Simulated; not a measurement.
# Br6Ru2, PBE: a self-consistent calculation at fixed positions

Program: an electronic-structure code (development build), plane waves with its own PAW datasets. The cell is a crystal's, with a point defect. It was generated, and needn't be a real material.

## Input

Lengths are in Å, energies in eV and positions fractional. Keys for the starting density, mixing and convergence are left out.

```yaml
crystal:
  lattice:
    - [6.697073, 0.006577, 0.025525]
    - [-3.342841, 5.851185, -0.10587]
    - [0.023052, -0.097095, 5.740503]
  atoms:
    - { symbol: Br, position: [0.0108, 0.971121, 0.994617] }
    - { symbol: Ru, position: [0.991916, 0.003051, 0.482462] }
    - { symbol: Br, position: [0.269397, 0.250524, 0.238356] }
    - { symbol: Br, position: [0.963284, 0.307304, 0.744879] }
    - { symbol: Br, position: [0.663495, 0.983413, 0.202649] }
    - { symbol: Ru, position: [0.687932, 0.681782, 0.7577] }
    - { symbol: Br, position: [0.017313, 0.686618, 0.260418] }
    - { symbol: Br, position: [0.324441, 0.010135, 0.766266] }
kpoints:
  mp_grid: { grid: [3, 3, 3], shift: [0.0, 0.5, 0.5] }
magnetization:
  spin_polarized: false
scf:
  occupations: { method: fermi_dirac }
  lower_state_search: "off"
hamiltonian:
  pseudopotentials: { kind: paw }
  xc: pbe
basis:
  ecutwfc: 420
```

## Result

- Free energy: -28448.1152 eV per cell, -3556.0144 eV per atom (its zero depends on the PAW datasets)
- Energy extrapolated to zero smearing: -28447.9386 eV per cell
- Valence electrons: 74
- k-points at the start of the run: 14
- Spin: not polarised

Electrons near each atom are the smooth valence density's integral over a sphere (radii in Å: Br 1.40, Ru 1.40). The spheres may overlap, only waves up to 11 Å⁻¹ are summed, and the values aren't ionic charges.

| Atom | Electrons |
|---|---|
| Br 1 | 6.48 |
| Ru 2 | 15.12 |
| Br 3 | 6.41 |
| Br 4 | 6.02 |
| Br 5 | 6.00 |
| Ru 6 | 14.71 |
| Br 7 | 6.09 |
| Br 8 | 6.07 |

Long-wave Fourier components of the smooth valence density, as its integral over the cell times exp(-iG·r), in electrons:

| h k l | d, Å | Re | Im |
|---|---|---|---|
| 0 1 0 | 5.852 | 20.2 | 7.87 |
| 1 0 0 | 5.818 | 18.8 | 8.15 |
| 1 -1 0 | 5.807 | 27.7 | -1.77 |
| 0 0 1 | 5.738 | -5.68 | 7.09 |
| 0 1 -1 | 4.166 | 0.28 | 6.93 |
| 1 -1 1 | 4.130 | -7.09 | 5.21 |
| 1 0 -1 | 4.105 | 0.11 | 4.94 |
| 1 0 1 | 4.066 | -18.6 | -4.77 |
| 1 -1 -1 | 4.035 | -7.72 | -7.24 |
| 0 1 1 | 4.032 | -12.7 | -4.55 |
| 1 1 0 | 3.374 | -2.20 | -6.75 |
| 1 -2 0 | 3.368 | 2.86 | -6.70 |
| 2 -1 0 | 3.349 | 0.73 | 6.34 |
| 1 -2 1 | 2.946 | 13.3 | -7.14 |

This state isn't known to be the ground state.
